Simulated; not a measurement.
# Cu2Ir4S7, PBE: a self-consistent calculation at fixed positions

Program: an electronic-structure code (development build), plane waves with its own PAW datasets. The cell is a crystal's, with a point defect. It was generated, and needn't be a real material.

## Input

Lengths are in Å, energies in eV and positions fractional. Keys for the starting density, mixing and convergence are left out.

```yaml
crystal:
  lattice:
    - [-0.217908, 4.930931, 4.945009]
    - [4.81917, -0.017128, 4.744229]
    - [4.90831, 4.819291, -0.106268]
  atoms:
    - { symbol: Cu, position: [0.990372, 0.999197, 0.016448] }
    - { symbol: Cu, position: [0.234887, 0.256687, 0.243516] }
    - { symbol: Ir, position: [0.614067, 0.606403, 0.633659] }
    - { symbol: Ir, position: [0.141507, 0.622632, 0.61145] }
    - { symbol: Ir, position: [0.634354, 0.614949, 0.132621] }
    - { symbol: Ir, position: [0.63779, 0.085243, 0.648848] }
    - { symbol: S, position: [0.412517, 0.384985, 0.365509] }
    - { symbol: S, position: [0.407719, 0.867299, 0.855051] }
    - { symbol: S, position: [0.402443, 0.375565, 0.852832] }
    - { symbol: S, position: [0.850002, 0.371536, 0.392592] }
    - { symbol: S, position: [0.860565, 0.864814, 0.860937] }
    - { symbol: S, position: [0.390496, 0.865992, 0.370677] }
    - { symbol: S, position: [0.876807, 0.872084, 0.41108] }
kpoints:
  mp_grid: { grid: [3, 3, 3], shift: [0.5, 0.5, 0.5] }
magnetization:
  spin_polarized: false
scf:
  occupations: { method: fermi_dirac }
  lower_state_search: "off"
hamiltonian:
  pseudopotentials: { kind: paw }
  xc: pbe
basis:
  ecutwfc: 420
```

## Result

- Free energy: -67306.7486 eV per cell, -5177.4422 eV per atom (its zero depends on the PAW datasets)
- Energy extrapolated to zero smearing: -67306.6282 eV per cell
- Valence electrons: 148
- k-points at the start of the run: 14
- Spin: not polarised

Electrons near each atom are the smooth valence density's integral over a sphere (radii in Å: Cu 1.40, Ir 1.40, S 1.32). The spheres may overlap, only waves up to 11 Å⁻¹ are summed, and the values aren't ionic charges.

| Atom | Electrons |
|---|---|
| Cu 1 | 18.41 |
| Cu 2 | 18.81 |
| Ir 3 | 16.17 |
| Ir 4 | 16.01 |
| Ir 5 | 16.20 |
| Ir 6 | 16.58 |
| S 7 | 5.61 |
| S 8 | 5.62 |
| S 9 | 5.71 |
| S 10 | 5.60 |
| S 11 | 5.79 |
| S 12 | 5.47 |
| S 13 | 5.64 |

Long-wave Fourier components of the smooth valence density, as its integral over the cell times exp(-iG·r), in electrons:

| h k l | d, Å | Re | Im |
|---|---|---|---|
| 1 0 0 | 5.881 | -8.19 | 3.87 |
| 0 0 1 | 5.706 | -6.82 | 0.48 |
| 0 1 0 | 5.571 | -0.86 | 7.83 |
| 1 1 1 | 5.547 | -12.0 | -1.21 |
| 0 1 1 | 4.964 | -0.40 | 2.84 |
| 1 1 0 | 4.890 | 2.75 | 4.45 |
| 1 0 1 | 4.882 | -2.10 | -7.10 |
| 1 0 -1 | 3.597 | 28.0 | 7.10 |
| 1 -1 0 | 3.526 | 34.9 | 5.84 |
| 2 1 1 | 3.487 | 28.0 | -0.91 |
| 1 1 2 | 3.438 | 27.6 | 0.29 |
| 0 1 -1 | 3.424 | 34.6 | -4.78 |
| 1 2 1 | 3.381 | 34.6 | -5.60 |
| 1 -1 -1 | 3.064 | 32.6 | 25.9 |

This state isn't known to be the ground state.
